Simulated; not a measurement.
# PbGeS4Li2Mo2As4, a composed functional: a self-consistent calculation at fixed positions

Program: an electronic-structure code (development build), plane waves with its own PAW datasets. The cell is a stack of two films. It was generated, and needn't be a real material.

## Input

Lengths are in Å, energies in eV and positions fractional. Keys for the starting density, mixing and convergence are left out.

```yaml
crystal:
  lattice:
    - [6.727125, -0.034654, -0.087257]
    - [-0.960493, -5.559572, 0.043562]
    - [-0.114057, -0.04887, 8.523193]
  atoms:
    - { symbol: Pb, position: [0.807025, 0.869371, 0.104641] }
    - { symbol: Ge, position: [0.252949, 0.429245, 0.126871] }
    - { symbol: S, position: [0.970174, 0.094494, 0.425486] }
    - { symbol: S, position: [0.889184, 0.45137, 0.134566] }
    - { symbol: S, position: [0.438293, 0.581988, 0.318376] }
    - { symbol: S, position: [0.352701, 0.048726, 0.121589] }
    - { symbol: Li, position: [0.775985, 0.428166, 0.382325] }
    - { symbol: Li, position: [0.283696, 0.902913, 0.373121] }
    - { symbol: Mo, position: [0.222859, 0.325912, 0.873544] }
    - { symbol: Mo, position: [0.796997, 0.708762, 0.632382] }
    - { symbol: As, position: [0.474138, 0.331113, 0.656726] }
    - { symbol: As, position: [0.572887, 0.650435, 0.875763] }
    - { symbol: As, position: [0.106046, 0.775765, 0.777383] }
    - { symbol: As, position: [0.870179, 0.191104, 0.742178] }
kpoints:
  mp_grid: { grid: [3, 3, 2], shift: [0.5, 0.5, 0.0] }
magnetization:
  spin_polarized: false
scf:
  occupations: { method: fermi_dirac }
  lower_state_search: "off"
hamiltonian:
  pseudopotentials: { kind: paw }
  xc: { exchange: r2scan, correlation: pbesol }
basis:
  ecutwfc: 500
```

## Result

- Free energy: -49718.1361 eV per cell, -3551.2954 eV per atom (its zero depends on the PAW datasets)
- Energy extrapolated to zero smearing: -49718.0184 eV per cell
- Valence electrons: 146
- k-points at the start of the run: 10
- Spin: not polarised

Electrons near each atom are the smooth valence density's integral over a sphere (radii in Å: Pb 1.40, Ge 1.40, S 1.32, Li 1.40, Mo 1.40, As 1.40). The spheres may overlap, only waves up to 11 Å⁻¹ are summed, and the values aren't ionic charges.

| Atom | Electrons |
|---|---|
| Pb 1 | 11.93 |
| Ge 2 | 13.38 |
| S 3 | 5.16 |
| S 4 | 5.38 |
| S 5 | 5.46 |
| S 6 | 5.29 |
| Li 7 | 2.86 |
| Li 8 | 2.79 |
| Mo 9 | 12.63 |
| Mo 10 | 12.48 |
| As 11 | 13.93 |
| As 12 | 14.06 |
| As 13 | 14.01 |
| As 14 | 13.84 |

Long-wave Fourier components of the smooth valence density, as its integral over the cell times exp(-iG·r), in electrons:

| h k l | d, Å | Re | Im |
|---|---|---|---|
| 0 0 1 | 8.521 | 20.1 | 32.2 |
| 1 0 0 | 6.633 | 5.01 | 1.67 |
| 0 1 0 | 5.564 | -19.2 | 0.85 |
| 1 0 -1 | 5.296 | 7.93 | -15.7 |
| 1 0 1 | 5.174 | -7.57 | -9.74 |
| 0 1 1 | 4.683 | -5.47 | 0.16 |
| 1 -1 0 | 4.658 | 36.9 | 8.85 |
| 0 1 -1 | 4.635 | -6.93 | 8.19 |
| 0 0 2 | 4.260 | -27.3 | -14.2 |
| 1 -1 -1 | 4.133 | -2.40 | 11.4 |
| 1 -1 1 | 4.042 | 18.5 | 26.8 |
| 1 1 0 | 3.954 | 1.32 | 13.4 |
| 1 0 -2 | 3.624 | -18.9 | 3.64 |
| 1 1 -1 | 3.595 | -12.4 | -9.89 |

This state isn't known to be the ground state.
